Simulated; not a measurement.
# Ni4Yb, PBE: a self-consistent calculation at fixed positions

Program: an electronic-structure code (development build), plane waves with its own PAW datasets. The cell is a crystal's, with a point defect. It was generated, and needn't be a real material.

## Input

Lengths are in Å, energies in eV and positions fractional. Keys for the starting density, mixing and convergence are left out.

```yaml
crystal:
  lattice:
    - [4.811098, 0.021914, 0.039176]
    - [-2.38657, 4.108345, -0.022527]
    - [0.032087, -0.00278, 4.067798]
  atoms:
    - { symbol: Ni, position: [0.512618, 0.022475, 0.501822] }
    - { symbol: Ni, position: [0.480291, 0.47105, 0.504143] }
    - { symbol: Ni, position: [0.990116, 0.494846, 0.504974] }
    - { symbol: Yb, position: [0.000494, 0.007544, 0.996106] }
    - { symbol: Ni, position: [0.324112, 0.673801, 0.023521] }
kpoints:
  mp_grid: { grid: [4, 5, 5], shift: [0.0, 0.0, 0.5] }
magnetization:
  spin_polarized: false
scf:
  occupations: { method: fermi_dirac }
  lower_state_search: "off"
hamiltonian:
  pseudopotentials: { kind: paw }
  xc: pbe
basis:
  ecutwfc: 420
```

## Result

- Free energy: -37153.8699 eV per cell, -7430.7740 eV per atom (its zero depends on the PAW datasets)
- Energy extrapolated to zero smearing: -37153.6712 eV per cell
- Valence electrons: 96
- k-points at the start of the run: 51
- Spin: not polarised

Electrons near each atom are the smooth valence density's integral over a sphere (radii in Å: Ni 1.38, Yb 1.40). The spheres may overlap, only waves up to 11 Å⁻¹ are summed, and the values aren't ionic charges.

| Atom | Electrons |
|---|---|
| Ni 1 | 17.74 |
| Ni 2 | 17.71 |
| Ni 3 | 17.71 |
| Yb 4 | 22.07 |
| Ni 5 | 17.72 |

Long-wave Fourier components of the smooth valence density, as its integral over the cell times exp(-iG·r), in electrons:

| h k l | d, Å | Re | Im |
|---|---|---|---|
| 1 0 0 | 4.171 | -3.00 | -13.6 |
| 1 -1 0 | 4.138 | -5.27 | 11.0 |
| 0 1 0 | 4.119 | -3.26 | 7.25 |
| 0 0 1 | 4.067 | -11.7 | -0.74 |
| 1 0 1 | 2.931 | 21.7 | -10.9 |
| 1 -1 1 | 2.922 | 23.3 | 14.8 |
| 0 1 -1 | 2.896 | 21.3 | 15.0 |
| 1 0 -1 | 2.893 | 25.1 | -13.3 |
| 0 1 1 | 2.892 | 25.0 | 16.4 |
| 1 -1 -1 | 2.880 | 19.9 | 12.0 |
| 2 -1 0 | 2.405 | 14.0 | 0.42 |
| 1 1 0 | 2.394 | 13.8 | 4.54 |
| 1 -2 0 | 2.376 | 14.3 | 3.41 |
| 2 0 0 | 2.085 | 37.8 | 10.8 |

This state isn't known to be the ground state.
